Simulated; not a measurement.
# Ti2O4, LC-ωPBE: a self-consistent calculation at fixed positions

Program: an electronic-structure code (development build), plane waves with its own PAW datasets. The cell is strained, with displaced atoms. It was generated, and needn't be a real material.

## Input

Lengths are in Å, energies in eV and positions fractional. Keys for the starting density, mixing and convergence are left out.

```yaml
crystal:
  lattice:
    - [-1.96767566, 1.99906664, 4.98745339]
    - [1.80926883, -1.95168919, 4.905659]
    - [1.98072945, 1.96474298, -4.96862197]
  atoms:
    - { symbol: Ti, position: [0.99903257, 0.99488139, 0.99100484], spin: 1.0 }
    - { symbol: Ti, position: [0.73766232, 0.24095556, 0.49198698], spin: 1.0 }
    - { symbol: O, position: [0.17553708, 0.18849681, 0.0138237] }
    - { symbol: O, position: [0.92479543, 0.42501494, 0.49322331] }
    - { symbol: O, position: [0.55748076, 0.06467034, 0.47947277] }
    - { symbol: O, position: [0.83362649, 0.82479819, 0.01051791] }
kpoints:
  mp_grid: { grid: [3, 3, 4], shift: [0, 0, 0] }
magnetization:
  spin_polarized: true
scf:
  occupations: { method: fermi_dirac }
hamiltonian:
  pseudopotentials: { kind: paw }
  xc: lc_wpbe
basis:
  ecutwfc: 420
```

## Result

The hybrid ran on the mesh above. Its free energy and density were then corrected to a 5×5×7 mesh, by adding the change that a PBE run showed between the two meshes.

- Free energy: -7278.3500 eV per cell, -1213.0583 eV per atom (its zero depends on the PAW datasets)
- Valence electrons: 48
- k-points at the start of the run: 19
- Spin: collinear, with every site's spin moment under 0.01 μB

Electrons near each atom are the smooth valence density's integral over a sphere (radii in Å: Ti 1.40, O 0.95). The spheres may overlap, only waves up to 11 Å⁻¹ are summed, and the values aren't ionic charges.

| Atom | Electrons |
|---|---|
| Ti 1 | 12.37 |
| Ti 2 | 12.16 |
| O 3 | 5.88 |
| O 4 | 5.85 |
| O 5 | 5.89 |
| O 6 | 5.87 |

Long-wave Fourier components of the smooth valence density, as its integral over the cell times exp(-iG·r), in electrons:

| h k l | d, Å | Re | Im |
|---|---|---|---|
| 1 1 -1 | 4.944 | 0.37 | -0.95 |
| 1 0 0 | 3.692 | 12.1 | 12.1 |
| 0 1 -1 | 3.667 | 12.6 | 12.7 |
| 1 0 -1 | 3.577 | 12.9 | -12.6 |
| 0 1 0 | 3.500 | 12.5 | -11.9 |
| 0 0 1 | 2.748 | 0.02 | -1.33 |
| 1 -1 0 | 2.729 | -0.01 | -0.41 |
| 2 1 -1 | 2.547 | -1.34 | 1.86 |
| 2 1 -2 | 2.528 | -2.83 | -2.70 |
| 1 2 -2 | 2.522 | -0.82 | 1.23 |
| 2 2 -2 | 2.472 | 7.59 | 0.73 |
| 1 2 -1 | 2.447 | -2.34 | -1.43 |
| 2 0 -1 | 2.421 | 2.73 | 0.15 |
| 1 1 -2 | 2.420 | 2.80 | -0.23 |

This state isn't known to be the ground state. A hybrid can settle in a wrong state on a partly filled d or f shell, so these values are doubtful.
